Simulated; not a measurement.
# Lu4Ni2BrH3Ba2, PBE: a self-consistent calculation at fixed positions

Program: an electronic-structure code (development build), plane waves with its own PAW datasets. The cell is a stack of two films. It was generated, and needn't be a real material.

## Input

Lengths are in Å, energies in eV and positions fractional. Keys for the starting density, mixing and convergence are left out.

```yaml
crystal:
  lattice:
    - [5.233357, 0.00482, 0.002745]
    - [2.620853, 4.453209, -0.021492]
    - [0.006818, -0.06557, 12.794622]
  atoms:
    - { symbol: Lu, position: [0.857612, 0.264328, 0.092935] }
    - { symbol: Lu, position: [0.34409, 0.252606, 0.085074] }
    - { symbol: Lu, position: [0.032511, 0.411724, 0.324958] }
    - { symbol: Lu, position: [0.854207, 0.765447, 0.09144] }
    - { symbol: Ni, position: [0.342198, 0.749919, 0.255197] }
    - { symbol: Ni, position: [0.670176, 0.098112, 0.369905] }
    - { symbol: Br, position: [0.274294, 0.297016, 0.902197] }
    - { symbol: H, position: [0.621113, 0.615066, 0.735059] }
    - { symbol: H, position: [0.945972, 0.965323, 0.591384] }
    - { symbol: H, position: [0.275706, 0.283688, 0.665968] }
    - { symbol: Ba, position: [0.619467, 0.602442, 0.561903] }
    - { symbol: Ba, position: [0.928478, 0.964794, 0.753345] }
kpoints:
  mp_grid: { grid: [4, 4, 2], shift: [0.0, 0.0, 0.0] }
magnetization:
  spin_polarized: false
scf:
  occupations: { method: fermi_dirac, width: 0.0549 }
  lower_state_search: "off"
hamiltonian:
  pseudopotentials: { kind: paw }
  xc: pbe
basis:
  ecutwfc: 420
```

## Result

- Free energy: -85332.5542 eV per cell, -7111.0462 eV per atom (its zero depends on the PAW datasets)
- Energy extrapolated to zero smearing: -85332.5163 eV per cell
- Valence electrons: 166
- k-points at the start of the run: 20
- Spin: not polarised

Electrons near each atom are the smooth valence density's integral over a sphere (radii in Å: Lu 1.40, Ni 1.38, Br 1.40, H 0.66, Ba 1.40). The spheres may overlap, only waves up to 11 Å⁻¹ are summed, and the values aren't ionic charges.

| Atom | Electrons |
|---|---|
| Lu 1 | 23.48 |
| Lu 2 | 23.70 |
| Lu 3 | 22.76 |
| Lu 4 | 23.51 |
| Ni 5 | 17.12 |
| Ni 6 | 17.11 |
| Br 7 | 6.24 |
| H 8 | 0.65 |
| H 9 | 0.66 |
| H 10 | 0.57 |
| Ba 11 | 7.37 |
| Ba 12 | 7.37 |

Long-wave Fourier components of the smooth valence density, as its integral over the cell times exp(-iG·r), in electrons:

| h k l | d, Å | Re | Im |
|---|---|---|---|
| 0 0 1 | 12.794 | 33.6 | -72.4 |
| 0 0 2 | 6.397 | -3.52 | -26.9 |
| 1 1 0 | 4.515 | -20.2 | 11.4 |
| 1 0 0 | 4.508 | 18.1 | 13.6 |
| 0 1 0 | 4.451 | -5.10 | -24.7 |
| 0 0 3 | 4.265 | 23.5 | -47.9 |
| 1 1 -1 | 4.263 | -12.3 | -4.26 |
| 1 0 1 | 4.260 | 11.3 | -10.8 |
| 1 1 1 | 4.252 | -11.9 | 22.1 |
| 1 0 -1 | 4.243 | 9.44 | 7.08 |
| 0 1 -1 | 4.217 | 12.2 | -21.8 |
| 0 1 1 | 4.190 | -9.51 | -4.57 |
| 1 1 -2 | 3.696 | -9.46 | 13.4 |
| 1 0 2 | 3.696 | 6.06 | 13.5 |

This state isn't known to be the ground state.
